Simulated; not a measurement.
# Ni4As4S4, a composed functional +U: a self-consistent calculation at fixed positions

Program: an electronic-structure code (development build), plane waves with its own PAW datasets. The cell is strained, with displaced atoms. It was generated, and needn't be a real material.

## Input

Lengths are in Å, energies in eV and positions fractional. Keys for the starting density, mixing and convergence are left out.

```yaml
crystal:
  lattice:
    - [5.714889, 0.012637, 0.006921]
    - [0.012637, 6.018808, 0.138164]
    - [0.006921, 0.138164, 5.752033]
  atoms:
    - { symbol: Ni, position: [0.00593, 0.958708, 0.989197] }
    - { symbol: Ni, position: [0.465036, 0.981734, 0.535254] }
    - { symbol: Ni, position: [0.514423, 0.522993, 0.9957] }
    - { symbol: Ni, position: [0.970758, 0.50101, 0.489409] }
    - { symbol: As, position: [0.628473, 0.654964, 0.613558] }
    - { symbol: As, position: [0.877473, 0.381424, 0.128029] }
    - { symbol: As, position: [0.141927, 0.836236, 0.412869] }
    - { symbol: As, position: [0.362705, 0.08669, 0.911928] }
    - { symbol: S, position: [0.381925, 0.383189, 0.353118] }
    - { symbol: S, position: [0.114353, 0.625967, 0.89439] }
    - { symbol: S, position: [0.838668, 0.117364, 0.628185] }
    - { symbol: S, position: [0.646623, 0.904325, 0.112629] }
kpoints:
  mp_grid: { grid: [3, 3, 3], shift: [0.5, 0.5, 0.5] }
magnetization:
  spin_polarized: false
scf:
  occupations: { method: fermi_dirac }
  lower_state_search: "off"
hamiltonian:
  pseudopotentials: { kind: paw }
  xc: { exchange: { pbe: 0.83, b88: 0.17 }, correlation: pbesol }
  hubbard:
    projectors: all-electron-ortho-atomic
    sites: [{ species: Ni, l: d, u_eff: 6.72 }]
basis:
  ecutwfc: 420
```

## Result

- Free energy: -46451.7424 eV per cell, -3870.9785 eV per atom (its zero depends on the PAW datasets)
- Energy extrapolated to zero smearing: -46451.6556 eV per cell
- Valence electrons: 156
- k-points at the start of the run: 14
- Spin: not polarised

Electrons near each atom are the smooth valence density's integral over a sphere (radii in Å: Ni 1.38, As 1.40, S 1.32). The spheres may overlap, only waves up to 11 Å⁻¹ are summed, and the values aren't ionic charges.

| Atom | Electrons |
|---|---|
| Ni 1 | 18.16 |
| Ni 2 | 18.16 |
| Ni 3 | 17.83 |
| Ni 4 | 17.97 |
| As 5 | 14.05 |
| As 6 | 13.97 |
| As 7 | 14.01 |
| As 8 | 14.13 |
| S 9 | 5.19 |
| S 10 | 5.38 |
| S 11 | 5.20 |
| S 12 | 5.41 |

Eigenvalues of the Hubbard occupation matrices (for one spin):

- Ni 1 3d: 0.76 0.83 0.96 0.96 0.97
- Ni 2 3d: 0.78 0.85 0.95 0.96 0.97
- Ni 3 3d: 0.70 0.87 0.97 0.97 0.97
- Ni 4 3d: 0.79 0.81 0.96 0.97 0.97

Long-wave Fourier components of the smooth valence density, as the integral over the cell of the density times exp(-iG·r), in electrons:

| h k l | d, Å | Re | Im |
|---|---|---|---|
| 0 1 0 | 6.014 | 1.05 | 14.8 |
| 0 0 1 | 5.747 | 0.73 | 2.78 |
| 1 0 0 | 5.715 | -0.08 | 0.23 |
| 0 1 1 | 4.256 | -2.38 | -5.65 |
| 1 1 0 | 4.151 | -2.14 | -23.5 |
| 1 -1 0 | 4.134 | -7.28 | -22.0 |
| 0 1 -1 | 4.061 | 7.24 | -24.8 |
| 1 0 1 | 4.057 | -0.08 | -15.6 |
| 1 0 -1 | 4.048 | -0.79 | 16.4 |
| 1 1 1 | 3.421 | 37.6 | -4.78 |
| 1 -1 -1 | 3.406 | 39.2 | -11.2 |
| 1 1 -1 | 3.312 | 31.4 | 12.9 |
| 1 -1 1 | 3.308 | 37.7 | 8.90 |
| 0 2 0 | 3.007 | 50.6 | 6.30 |

This state isn't known to be the ground state. Spin polarisation was switched off, and a magnetic state may lie much lower.
